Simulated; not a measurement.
# Au3Cd3Eu3, r2SCAN: a self-consistent calculation at fixed positions

Program: an electronic-structure code (development build), plane waves with its own PAW datasets. The cell is a known structure type with other elements put in, at an estimated volume. It was generated, and needn't be a real material.

## Input

Lengths are in Å, energies in eV and positions fractional. Keys for the starting density, mixing and convergence are left out.

```yaml
crystal:
  lattice:
    - [7.795752, 0.0, 0.0]
    - [-3.897876, 6.75132, 0.0]
    - [0.0, 0.0, 4.082636]
  atoms:
    - { symbol: Au, position: [0.0, 0.0, 0.0] }
    - { symbol: Cd, position: [0.7487, 0.0, 0.5] }
    - { symbol: Cd, position: [0.2513, 0.2513, 0.5] }
    - { symbol: Cd, position: [0.0, 0.7487, 0.5] }
    - { symbol: Au, position: [0.3333, 0.6667, 0.5] }
    - { symbol: Au, position: [0.6667, 0.3333, 0.5] }
    - { symbol: Eu, position: [0.40834, 0.0, 0.0] }
    - { symbol: Eu, position: [0.59166, 0.59166, 0.0] }
    - { symbol: Eu, position: [0.0, 0.40834, 0.0] }
kpoints:
  mp_grid: { grid: [3, 3, 5], shift: [0.0, 0.0, 0.0] }
magnetization:
  spin_polarized: false
scf:
  occupations: { method: fermi_dirac }
  lower_state_search: standard
hamiltonian:
  pseudopotentials: { kind: paw }
  xc: r2scan
basis:
  ecutwfc: 500
```

## Result

- Free energy: -90619.6179 eV per cell, -10068.8464 eV per atom (its zero depends on the PAW datasets)
- Energy extrapolated to zero smearing: -90619.3694 eV per cell
- Valence electrons: 168
- k-points at the start of the run: 23 (the crystal's symmetry wasn't imposed)
- Spin: not polarised

Electrons near each atom are the smooth valence density's integral over a sphere (radii in Å: Au 1.40, Cd 1.40, Eu 1.40). The spheres may overlap, only waves up to 11 Å⁻¹ are summed, and the values aren't ionic charges.

| Atom | Electrons |
|---|---|
| Au 1 | 17.96 |
| Cd 2 | 18.81 |
| Cd 3 | 18.81 |
| Cd 4 | 18.81 |
| Au 5 | 17.94 |
| Au 6 | 17.94 |
| Eu 7 | 14.69 |
| Eu 8 | 14.69 |
| Eu 9 | 14.69 |

Long-wave Fourier components of the smooth valence density, as the integral over the cell of the density times exp(-iG·r), in electrons:

| h k l | d, Å | Re | Im |
|---|---|---|---|
| 0 1 0 | 6.751 | 8.00 | 0.00 |
| 1 0 0 | 6.751 | 8.00 | 0.00 |
| 1 -1 0 | 6.751 | 7.98 | 0.00 |
| 0 0 1 | 4.083 | -26.3 | 0.01 |
| 1 1 0 | 3.898 | 11.8 | 8.11 |
| 1 -2 0 | 3.898 | 11.8 | 8.11 |
| 2 -1 0 | 3.898 | 11.8 | -8.11 |
| 0 1 1 | 3.494 | 4.67 | 0.00 |
| 0 1 -1 | 3.494 | 4.66 | 0.00 |
| 1 0 1 | 3.494 | 4.67 | 0.00 |
| 1 0 -1 | 3.494 | 4.66 | 0.00 |
| 1 -1 1 | 3.494 | 4.68 | 0.00 |
| 1 -1 -1 | 3.494 | 4.68 | 0.00 |
| 0 2 0 | 3.376 | 4.66 | 0.00 |

This state isn't known to be the ground state. Spin polarisation was switched off, and a magnetic state may lie much lower.
